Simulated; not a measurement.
# As12P4, a composed functional: a self-consistent calculation at fixed positions

Program: an electronic-structure code (development build), plane waves with its own PAW datasets. The cell is a crystal's, with a point defect. It was generated, and needn't be a real material.

## Input

Lengths are in Å, energies in eV and positions fractional. Keys for the starting density, mixing and convergence are left out.

```yaml
crystal:
  lattice:
    - [-4.254569, 4.561846, 4.355093]
    - [3.963432, -4.668502, 4.170611]
    - [4.324388, 4.738321, -4.461749]
  atoms:
    - { symbol: As, position: [0.507463, 0.173186, 0.35601] }
    - { symbol: As, position: [0.791845, 0.155266, 0.664604] }
    - { symbol: As, position: [0.501737, 0.842597, 0.657552] }
    - { symbol: As, position: [0.168778, 0.835399, 0.338509] }
    - { symbol: As, position: [0.32997, 0.473541, 0.16102] }
    - { symbol: As, position: [0.657436, 0.822732, 0.173263] }
    - { symbol: As, position: [0.648594, 0.500072, 0.839205] }
    - { symbol: As, position: [0.356918, 0.198693, 0.854647] }
    - { symbol: P, position: [0.155848, 0.328835, 0.474689] }
    - { symbol: As, position: [0.170039, 0.670081, 0.81352] }
    - { symbol: As, position: [0.849442, 0.643429, 0.485595] }
    - { symbol: As, position: [0.8451, 0.333073, 0.183517] }
    - { symbol: As, position: [0.507485, 0.498642, 0.508152] }
    - { symbol: P, position: [0.991605, 0.990949, 0.493859] }
    - { symbol: P, position: [0.493236, 0.990231, 0.003242] }
    - { symbol: P, position: [0.007421, 0.516324, 0.000393] }
kpoints:
  mp_grid: { grid: [3, 3, 3], shift: [0.0, 0.5, 0.5] }
magnetization:
  spin_polarized: false
scf:
  occupations: { method: cold, width: 0.2804 }
  lower_state_search: "off"
hamiltonian:
  pseudopotentials: { kind: paw }
  xc: { exchange: { rpw86: 0.75, b88: 0.25 }, correlation: pbe }
basis:
  ecutwfc: 420
```

## Result

- Free energy: -61653.1617 eV per cell, -3853.3226 eV per atom (its zero depends on the PAW datasets)
- Energy extrapolated to zero smearing: -61653.1562 eV per cell
- Valence electrons: 200
- k-points at the start of the run: 14
- Spin: not polarised

Electrons near each atom are the smooth valence density's integral over a sphere (radii in Å: As 1.40, P 1.39). The spheres may overlap, only waves up to 11 Å⁻¹ are summed, and the values aren't ionic charges.

| Atom | Electrons |
|---|---|
| As 1 | 14.19 |
| As 2 | 14.04 |
| As 3 | 14.11 |
| As 4 | 14.13 |
| As 5 | 13.94 |
| As 6 | 13.95 |
| As 7 | 14.01 |
| As 8 | 13.96 |
| P 9 | 4.33 |
| As 10 | 14.07 |
| As 11 | 14.09 |
| As 12 | 13.99 |
| As 13 | 14.61 |
| P 14 | 4.75 |
| P 15 | 4.89 |
| P 16 | 4.75 |

Long-wave Fourier components of the smooth valence density, as its integral over the cell times exp(-iG·r), in electrons:

| h k l | d, Å | Re | Im |
|---|---|---|---|
| 0 1 -1 | 6.350 | -8.25 | -9.48 |
| 0 0 1 | 6.226 | -17.0 | -1.78 |
| 1 0 0 | 6.206 | -32.4 | 9.18 |
| 1 0 -1 | 6.147 | -0.55 | -4.13 |
| 1 -1 0 | 6.136 | -10.9 | -11.0 |
| 0 1 0 | 5.737 | -21.0 | 4.78 |
| 1 -1 1 | 4.649 | -6.29 | 7.28 |
| 1 1 -1 | 4.254 | -20.3 | -5.27 |
| 1 -1 -1 | 4.136 | -5.93 | 12.8 |
| 0 1 -2 | 3.758 | -15.7 | 5.15 |
| 2 -1 0 | 3.659 | -32.0 | -5.11 |
| 1 1 -2 | 3.628 | 2.26 | -2.36 |
| 1 -2 1 | 3.621 | -15.1 | -1.02 |
| 1 0 1 | 3.602 | 0.66 | -16.1 |

This state isn't known to be the ground state.
